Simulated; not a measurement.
# Se4MnSn2, PBE with spin-orbit coupling: a self-consistent calculation at fixed positions

Program: an electronic-structure code (development build), plane waves with its own PAW datasets. The cell is a known structure type with other elements put in, then strained and with its atoms displaced. It was generated, and needn't be a real material.

## Input

Lengths are in Å, energies in eV and positions fractional. Keys for the starting density, mixing and convergence are left out.

```yaml
crystal:
  lattice:
    - [-0.01, 5.657097, 0.027002]
    - [5.678652, -0.01, -0.000585]
    - [2.834881, 2.797954, -5.363543]
  atoms:
    - { symbol: Se, position: [0.402668, 0.358786, 0.755338] }
    - { symbol: Se, position: [0.640867, 0.15547, 0.225867] }
    - { symbol: Se, position: [0.860213, 0.883247, 0.764069] }
    - { symbol: Se, position: [0.122211, 0.614343, 0.23429] }
    - { symbol: Mn, position: [0.277493, 0.756796, 0.504529], spin: 4.5, spin_axis: [0.46661, -0.66101, -0.58766] }
    - { symbol: Sn, position: [0.732678, 0.242564, 0.505878] }
    - { symbol: Sn, position: [0.004808, 0.003322, 0.009822] }
kpoints:
  mp_grid: { grid: [4, 4, 4], shift: [0.5, 0.0, 0.5] }
magnetization:
  noncollinear: true
  spin_orbit: true
scf:
  occupations: { method: fermi_dirac }
hamiltonian:
  pseudopotentials: { kind: paw_fr }
  xc: pbe
basis:
  ecutwfc: 420
```

## Result

- Free energy: -37826.3088 eV per cell, -5403.7584 eV per atom (its zero depends on the PAW datasets)
- Energy extrapolated to zero smearing: -37826.2448 eV per cell
- Valence electrons: 107
- k-points at the start of the run: 64
- Spin: spinor wavefunctions
- Total spin moment of the cell: about (0.7, 1.8, -2.6) μB

Electrons near each atom are the smooth valence density's integral over a sphere (radii in Å: Se 1.40, Mn 1.40, Sn 1.40). The spheres may overlap, only waves up to 11 Å⁻¹ are summed, and the values aren't ionic charges. The spin moments are the program's own, under a smooth weight round each atom that overlaps its neighbours', so an atom can show some of a neighbour's spin and they needn't add up to the total.

| Atom | Electrons | Spin moment (x, y, z), μB |
|---|---|---|
| Se 1 | 15.40 | -0.01, -0.02, 0.02 |
| Se 2 | 15.34 | -0.01, -0.02, 0.02 |
| Se 3 | 15.27 | -0.01, -0.02, 0.03 |
| Se 4 | 15.25 | -0.01, -0.02, 0.03 |
| Mn 5 | 14.17 | 0.73, 1.86, -2.76 |
| Sn 6 | 12.79 | -0.01, -0.03, 0.05 |
| Sn 7 | 12.67 | -0.01, -0.04, 0.06 |

Long-wave Fourier components of the smooth valence density, as its integral over the cell times exp(-iG·r), in electrons:

| h k l | d, Å | Re | Im |
|---|---|---|---|
| 0 0 1 | 5.377 | -7.92 | 0.26 |
| 1 0 0 | 5.026 | 6.34 | 1.74 |
| 0 1 1 | 5.022 | 9.97 | 1.12 |
| 0 1 0 | 5.021 | 11.0 | -2.17 |
| 1 0 1 | 4.987 | 12.7 | -1.82 |
| 1 -1 0 | 4.015 | -12.3 | -1.32 |
| 1 1 1 | 4.001 | -11.8 | 3.10 |
| 1 -1 -1 | 3.228 | 25.5 | -44.7 |
| 1 1 0 | 3.220 | 30.3 | 43.6 |
| 1 -1 1 | 3.206 | 27.3 | 42.5 |
| 1 1 2 | 3.200 | 27.5 | -48.5 |
| 1 0 -1 | 3.041 | 12.2 | 6.61 |
| 0 1 2 | 3.031 | 7.91 | 4.71 |
| 0 1 -1 | 3.031 | 8.44 | -5.59 |

This state isn't known to be the ground state.
